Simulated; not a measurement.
# Sb2I6, BLYP: a self-consistent calculation at fixed positions

Program: an electronic-structure code (development build), plane waves with its own PAW datasets. The cell is a crystal's, with a point defect. It was generated, and needn't be a real material.

## Input

Lengths are in Å, energies in eV and positions fractional. Keys for the starting density, mixing and convergence are left out.

```yaml
crystal:
  lattice:
    - [3.672734, 6.386828, -0.008879]
    - [-3.659901, 6.379419, 0.025575]
    - [-0.035935, -4.246559, 6.816586]
  atoms:
    - { symbol: Sb, position: [0.170347, 0.178437, 0.493009] }
    - { symbol: I, position: [0.84012, 0.834289, 0.506867] }
    - { symbol: I, position: [0.428395, 0.079406, 0.249268] }
    - { symbol: I, position: [0.746975, 0.413629, 0.243668] }
    - { symbol: Sb, position: [0.07864, 0.739866, 0.240271] }
    - { symbol: I, position: [0.57769, 0.913474, 0.754111] }
    - { symbol: I, position: [0.265128, 0.579818, 0.764071] }
    - { symbol: I, position: [0.924797, 0.249816, 0.752363] }
kpoints:
  mp_grid: { grid: [3, 3, 3], shift: [0.0, 0.5, 0.0] }
magnetization:
  spin_polarized: false
scf:
  occupations: { method: cold, width: 0.0306 }
  lower_state_search: "off"
hamiltonian:
  pseudopotentials: { kind: paw }
  xc: blyp
basis:
  ecutwfc: 420
```

## Result

- Free energy: -58184.3253 eV per cell, -7273.0407 eV per atom (its zero depends on the PAW datasets)
- Energy extrapolated to zero smearing: -58184.3254 eV per cell
- Valence electrons: 132
- k-points at the start of the run: 14
- Spin: not polarised

Electrons near each atom are the smooth valence density's integral over a sphere (radii in Å: Sb 1.40, I 1.40). The spheres may overlap, only waves up to 11 Å⁻¹ are summed, and the values aren't ionic charges.

| Atom | Electrons |
|---|---|
| Sb 1 | 12.92 |
| I 2 | 14.99 |
| I 3 | 15.07 |
| I 4 | 15.06 |
| Sb 5 | 12.87 |
| I 6 | 15.08 |
| I 7 | 15.07 |
| I 8 | 15.06 |

Long-wave Fourier components of the smooth valence density, as its integral over the cell times exp(-iG·r), in electrons:

| h k l | d, Å | Re | Im |
|---|---|---|---|
| 0 0 1 | 6.822 | -24.6 | 2.05 |
| 1 1 -1 | 6.089 | 14.3 | -3.29 |
| 0 1 0 | 6.083 | 12.1 | -0.81 |
| 1 0 0 | 6.065 | 10.3 | 2.31 |
| 1 1 0 | 5.422 | -14.7 | 0.66 |
| 1 0 -1 | 5.421 | -15.1 | -2.83 |
| 0 1 -1 | 5.375 | -10.8 | -0.39 |
| 0 1 1 | 4.003 | -14.3 | 0.17 |
| 1 1 -2 | 3.987 | -11.1 | 4.16 |
| 1 0 1 | 3.974 | -9.37 | -0.81 |
| 2 1 -1 | 3.684 | -12.7 | -2.94 |
| 1 2 -1 | 3.677 | -13.2 | -1.92 |
| 1 -1 0 | 3.666 | -12.4 | 3.01 |
| 1 0 -2 | 3.453 | 9.96 | 1.22 |

This state isn't known to be the ground state.
